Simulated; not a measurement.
# Er4PdO7, PBE: a self-consistent calculation at fixed positions

Program: an electronic-structure code (development build), plane waves with its own PAW datasets. The cell is a known structure type with other elements put in, then strained and with its atoms displaced. It was generated, and needn't be a real material.

## Input

Lengths are in Å, energies in eV and positions fractional. Keys for the starting density, mixing and convergence are left out.

```yaml
crystal:
  lattice:
    - [0.002837, 3.751556, -0.005453]
    - [6.514109, -1.871032, -0.061296]
    - [-0.166023, 1.884903, -6.562974]
  atoms:
    - { symbol: Er, position: [0.811389, 0.349436, 0.835315] }
    - { symbol: Er, position: [0.244979, 0.671629, 0.135306] }
    - { symbol: Er, position: [0.605288, 0.776993, 0.612603] }
    - { symbol: Er, position: [0.403717, 0.207948, 0.394878] }
    - { symbol: Pd, position: [0.006539, 0.003053, 0.986027] }
    - { symbol: O, position: [0.496613, 0.990551, 0.005961] }
    - { symbol: O, position: [0.363495, 0.433599, 0.689222] }
    - { symbol: O, position: [0.625879, 0.578501, 0.304213] }
    - { symbol: O, position: [0.06445, 0.278684, 0.098198] }
    - { symbol: O, position: [0.902492, 0.684532, 0.870887] }
    - { symbol: O, position: [0.78639, 0.145705, 0.561168] }
    - { symbol: O, position: [0.203936, 0.865874, 0.449059] }
kpoints:
  mp_grid: { grid: [5, 3, 3], shift: [0.0, 0.0, 0.0] }
magnetization:
  spin_polarized: false
scf:
  occupations: { method: fermi_dirac }
  lower_state_search: "off"
hamiltonian:
  pseudopotentials: { kind: paw }
  xc: pbe
basis:
  ecutwfc: 420
```

## Result

- Free energy: -59301.1963 eV per cell, -4941.7664 eV per atom (its zero depends on the PAW datasets)
- Energy extrapolated to zero smearing: -59300.1143 eV per cell
- Valence electrons: 148
- k-points at the start of the run: 23
- Spin: not polarised

Electrons near each atom are the smooth valence density's integral over a sphere (radii in Å: Er 1.40, Pd 1.40, O 0.95). The spheres may overlap, only waves up to 11 Å⁻¹ are summed, and the values aren't ionic charges.

| Atom | Electrons |
|---|---|
| Er 1 | 20.34 |
| Er 2 | 20.07 |
| Er 3 | 20.03 |
| Er 4 | 20.02 |
| Pd 5 | 18.01 |
| O 6 | 5.82 |
| O 7 | 5.73 |
| O 8 | 5.63 |
| O 9 | 5.64 |
| O 10 | 5.64 |
| O 11 | 5.69 |
| O 12 | 5.68 |

Long-wave Fourier components of the smooth valence density, as its integral over the cell times exp(-iG·r), in electrons:

| h k l | d, Å | Re | Im |
|---|---|---|---|
| 0 0 1 | 6.562 | 8.06 | 5.16 |
| 0 1 0 | 6.515 | 3.19 | 1.56 |
| 0 1 -1 | 4.660 | -5.43 | 5.91 |
| 0 1 1 | 4.587 | 0.75 | -0.99 |
| 1 -1 1 | 3.481 | -25.0 | 4.28 |
| 1 0 0 | 3.479 | -6.78 | -0.31 |
| 1 0 1 | 3.476 | 1.53 | 3.27 |
| 1 -1 0 | 3.469 | -3.27 | 2.45 |
| 0 0 2 | 3.281 | 15.0 | -0.73 |
| 0 2 0 | 3.257 | -27.5 | -2.86 |
| 0 1 -2 | 2.949 | -3.01 | -0.52 |
| 0 2 -1 | 2.936 | 50.6 | -2.02 |
| 0 1 2 | 2.912 | 66.5 | 2.33 |
| 0 2 1 | 2.900 | -6.04 | 2.19 |

This state isn't known to be the ground state.
